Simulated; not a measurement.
# Nb3Mn3Ge3, r2SCAN: a self-consistent calculation at fixed positions

Program: an electronic-structure code (development build), plane waves with its own PAW datasets. The cell is strained, with displaced atoms. It was generated, and needn't be a real material.

## Input

Lengths are in Å, energies in eV and positions fractional. Keys for the starting density, mixing and convergence are left out.

```yaml
crystal:
  lattice:
    - [6.589296, -0.002052, 0.015749]
    - [-3.296425, 5.699186, -0.005604]
    - [0.008744, 0.001456, 3.647485]
  atoms:
    - { symbol: Nb, position: [0.623105, 0.994624, 0.448518] }
    - { symbol: Nb, position: [0.366836, 0.393871, 0.494276] }
    - { symbol: Nb, position: [0.975545, 0.553969, 0.508619] }
    - { symbol: Mn, position: [0.242699, 0.979996, 0.930271] }
    - { symbol: Mn, position: [0.80882, 0.75798, 0.918415] }
    - { symbol: Mn, position: [0.982787, 0.281356, 0.920931] }
    - { symbol: Ge, position: [0.295187, 0.704084, 0.973449] }
    - { symbol: Ge, position: [0.676265, 0.311471, 0.966278] }
    - { symbol: Ge, position: [0.979213, 0.02806, 0.502225] }
kpoints:
  mp_grid: { grid: [3, 3, 5], shift: [0.0, 0.0, 0.0] }
magnetization:
  spin_polarized: false
scf:
  occupations: { method: cold, width: 0.0506 }
  lower_state_search: "off"
hamiltonian:
  pseudopotentials: { kind: paw }
  xc: r2scan
basis:
  ecutwfc: 500
```

## Result

- Free energy: -38307.4643 eV per cell, -4256.3849 eV per atom (its zero depends on the PAW datasets)
- Energy extrapolated to zero smearing: -38307.4642 eV per cell
- Valence electrons: 126
- k-points at the start of the run: 23
- Spin: not polarised

Electrons near each atom are the smooth valence density's integral over a sphere (radii in Å: Nb 1.40, Mn 1.40, Ge 1.40). The spheres may overlap, only waves up to 11 Å⁻¹ are summed, and the values aren't ionic charges.

| Atom | Electrons |
|---|---|
| Nb 1 | 11.50 |
| Nb 2 | 11.16 |
| Nb 3 | 11.64 |
| Mn 4 | 15.03 |
| Mn 5 | 14.81 |
| Mn 6 | 15.42 |
| Ge 7 | 13.80 |
| Ge 8 | 13.71 |
| Ge 9 | 14.01 |

Long-wave Fourier components of the smooth valence density, as the integral over the cell of the density times exp(-iG·r), in electrons:

| h k l | d, Å | Re | Im |
|---|---|---|---|
| 1 -1 0 | 5.706 | -5.46 | 0.84 |
| 1 0 0 | 5.703 | 17.9 | 2.54 |
| 0 1 0 | 5.698 | 7.63 | -2.57 |
| 0 0 1 | 3.647 | 17.1 | 18.1 |
| 2 -1 0 | 3.295 | 8.29 | 9.21 |
| 1 -2 0 | 3.292 | 5.04 | -4.14 |
| 1 1 0 | 3.290 | 9.03 | -3.24 |
| 1 0 1 | 3.079 | -1.17 | 5.59 |
| 1 -1 1 | 3.078 | -11.2 | -9.85 |
| 0 1 1 | 3.073 | -3.22 | 5.38 |
| 0 1 -1 | 3.071 | -1.90 | 4.96 |
| 1 -1 -1 | 3.068 | -18.7 | -12.6 |
| 1 0 -1 | 3.066 | -1.36 | -10.7 |
| 2 -2 0 | 2.853 | 9.45 | -2.90 |

This state isn't known to be the ground state. Spin polarisation was switched off, and a magnetic state may lie much lower.
